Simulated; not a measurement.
# O2Nd2F2, PBE with spin-orbit coupling: a self-consistent calculation at fixed positions

Program: an electronic-structure code (development build), plane waves with its own PAW datasets. The cell matches entry 1531113 of the Crystallography Open Database, at 1.016 times its volume per atom.

## Input

Lengths are in Å, energies in eV and positions fractional. Keys for the starting density, mixing and convergence are left out.

```yaml
crystal:
  lattice:
    - [1.985366, 3.438746, 0.0]
    - [-1.985366, 3.438746, 0.0]
    - [0.0, -2.292498, 6.576845]
  atoms:
    - { symbol: O, position: [0.1218, 0.1218, 0.3654] }
    - { symbol: O, position: [0.8782, 0.8782, 0.6346] }
    - { symbol: Nd, position: [0.2424, 0.2424, 0.7272], spin: 3, spin_axis: [0.5, 0.86602, 0.0] }
    - { symbol: Nd, position: [0.7576, 0.7576, 0.2728], spin: 3, spin_axis: [0.5, 0.86602, 0.0] }
    - { symbol: F, position: [0.3701, 0.3701, 0.1103] }
    - { symbol: F, position: [0.6299, 0.6299, 0.8897] }
kpoints:
  mp_grid: { grid: [5, 5, 3], shift: [0.0, 0.0, 0.5] }
magnetization:
  noncollinear: true
  spin_orbit: true
scf:
  occupations: { method: fermi_dirac }
hamiltonian:
  pseudopotentials: { kind: paw_fr }
  xc: pbe
basis:
  ecutwfc: 420
```

## Result

- Free energy: -17439.6988 eV per cell, -2906.6165 eV per atom (its zero depends on the PAW datasets)
- Energy extrapolated to zero smearing: -17439.6695 eV per cell
- Valence electrons: 54
- k-points at the start of the run: 38
- Spin: spinor wavefunctions
- Total spin moment of the cell: about (2.9, 5.0, 0.0) μB

Electrons near each atom are the smooth valence density's integral over a sphere (radii in Å: O 0.95, Nd 1.40, F 0.96). The spheres may overlap, only waves up to 11 Å⁻¹ are summed, and the values aren't ionic charges. The spin moments are the program's own, under a smooth weight round each atom that overlaps its neighbours', so an atom can show some of a neighbour's spin and they needn't add up to the total.

| Atom | Electrons | Spin moment (x, y, z), μB |
|---|---|---|
| O 1 | 5.69 | 0.02, 0.04, 0.00 |
| O 2 | 5.69 | 0.02, 0.04, 0.00 |
| Nd 3 | 11.52 | 1.35, 2.35, 0.00 |
| Nd 4 | 11.52 | 1.35, 2.35, 0.00 |
| F 5 | 6.72 | 0.01, 0.03, 0.00 |
| F 6 | 6.72 | 0.01, 0.03, 0.00 |

Long-wave Fourier components of the smooth valence density, as its integral over the cell times exp(-iG·r), in electrons:

| h k l | d, Å | Re | Im |
|---|---|---|---|
| 0 0 1 | 6.577 | -0.66 | 0.00 |
| 0 1 0 | 3.388 | -0.14 | 0.00 |
| 1 0 0 | 3.388 | -0.14 | 0.00 |
| 1 1 -1 | 3.388 | -0.14 | 0.00 |
| 0 0 2 | 3.288 | -13.1 | 0.00 |
| 0 1 -1 | 3.247 | -14.7 | 0.00 |
| 1 0 -1 | 3.247 | -14.7 | 0.00 |
| 1 1 0 | 3.247 | -14.7 | 0.00 |
| 0 1 1 | 2.821 | -7.42 | 0.00 |
| 1 0 1 | 2.821 | -7.42 | 0.00 |
| 1 1 -2 | 2.821 | -7.42 | 0.00 |
| 0 1 -2 | 2.592 | 2.17 | 0.00 |
| 1 0 -2 | 2.592 | 2.17 | 0.00 |
| 1 1 1 | 2.592 | 2.17 | 0.00 |

This state isn't known to be the ground state. An open f shell has many self-consistent states, and a run often ends in a higher one.
